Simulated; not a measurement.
# Cl6Sc2Cs2, PBEsol: a self-consistent calculation at fixed positions

Program: an electronic-structure code (development build), plane waves with its own PAW datasets. The cell is disordered. It was generated, and needn't be a real material.

## Input

Lengths are in Å, energies in eV and positions fractional. Keys for the starting density, mixing and convergence are left out.

```yaml
crystal:
  lattice:
    - [6.830833, 0.197871, -0.058734]
    - [0.33226, 7.0885, 1.35197]
    - [0.174453, 1.672721, 6.487907]
  atoms:
    - { symbol: Cl, position: [0.558892, 0.937021, 0.158802] }
    - { symbol: Cl, position: [0.691921, 0.585122, 0.610185] }
    - { symbol: Cl, position: [0.7156, 0.252733, 0.931475] }
    - { symbol: Cl, position: [0.983639, 0.990163, 0.092049] }
    - { symbol: Cl, position: [0.819695, 0.702725, 0.087561] }
    - { symbol: Cl, position: [0.288563, 0.779294, 0.071132] }
    - { symbol: Sc, position: [0.214826, 0.23227, 0.72233] }
    - { symbol: Sc, position: [0.15425, 0.386844, 0.145408] }
    - { symbol: Cs, position: [0.705147, 0.168425, 0.478408] }
    - { symbol: Cs, position: [0.232262, 0.792317, 0.567185] }
kpoints:
  mp_grid: { grid: [3, 3, 3], shift: [0.5, 0.0, 0.0] }
magnetization:
  spin_polarized: false
scf:
  occupations: { method: fermi_dirac }
  lower_state_search: "off"
hamiltonian:
  pseudopotentials: { kind: paw }
  xc: pbesol
basis:
  ecutwfc: 420
```

## Result

- Free energy: -21761.5533 eV per cell, -2176.1553 eV per atom (its zero depends on the PAW datasets)
- Energy extrapolated to zero smearing: -21761.4058 eV per cell
- Valence electrons: 82
- k-points at the start of the run: 14
- Spin: not polarised

Electrons near each atom are the smooth valence density's integral over a sphere (radii in Å: Cl 1.28, Sc 1.40, Cs 1.40). The spheres may overlap, only waves up to 11 Å⁻¹ are summed, and the values aren't ionic charges.

| Atom | Electrons |
|---|---|
| Cl 1 | 6.20 |
| Cl 2 | 6.12 |
| Cl 3 | 6.14 |
| Cl 4 | 6.24 |
| Cl 5 | 6.17 |
| Cl 6 | 6.21 |
| Sc 7 | 9.23 |
| Sc 8 | 9.19 |
| Cs 9 | 6.68 |
| Cs 10 | 6.70 |

Long-wave Fourier components of the smooth valence density, as its integral over the cell times exp(-iG·r), in electrons:

| h k l | d, Å | Re | Im |
|---|---|---|---|
| 1 0 0 | 6.816 | 4.26 | -2.97 |
| 0 1 0 | 6.516 | 4.62 | -3.02 |
| 0 0 1 | 6.060 | 10.9 | -4.18 |
| 0 1 1 | 5.855 | 11.0 | -2.16 |
| 1 1 0 | 4.880 | -2.85 | -2.67 |
| 1 1 1 | 4.567 | 2.44 | 7.13 |
| 1 -1 0 | 4.556 | -1.86 | 4.33 |
| 1 0 -1 | 4.544 | 4.07 | 1.32 |
| 1 0 1 | 4.513 | 8.54 | -3.63 |
| 1 -1 -1 | 4.325 | -8.41 | -0.91 |
| 0 1 -1 | 3.716 | -5.47 | 4.18 |
| 0 2 1 | 3.576 | 10.4 | -0.17 |
| 2 0 0 | 3.408 | -21.6 | -13.8 |
| 0 1 2 | 3.347 | 12.5 | 9.20 |

This state isn't known to be the ground state.
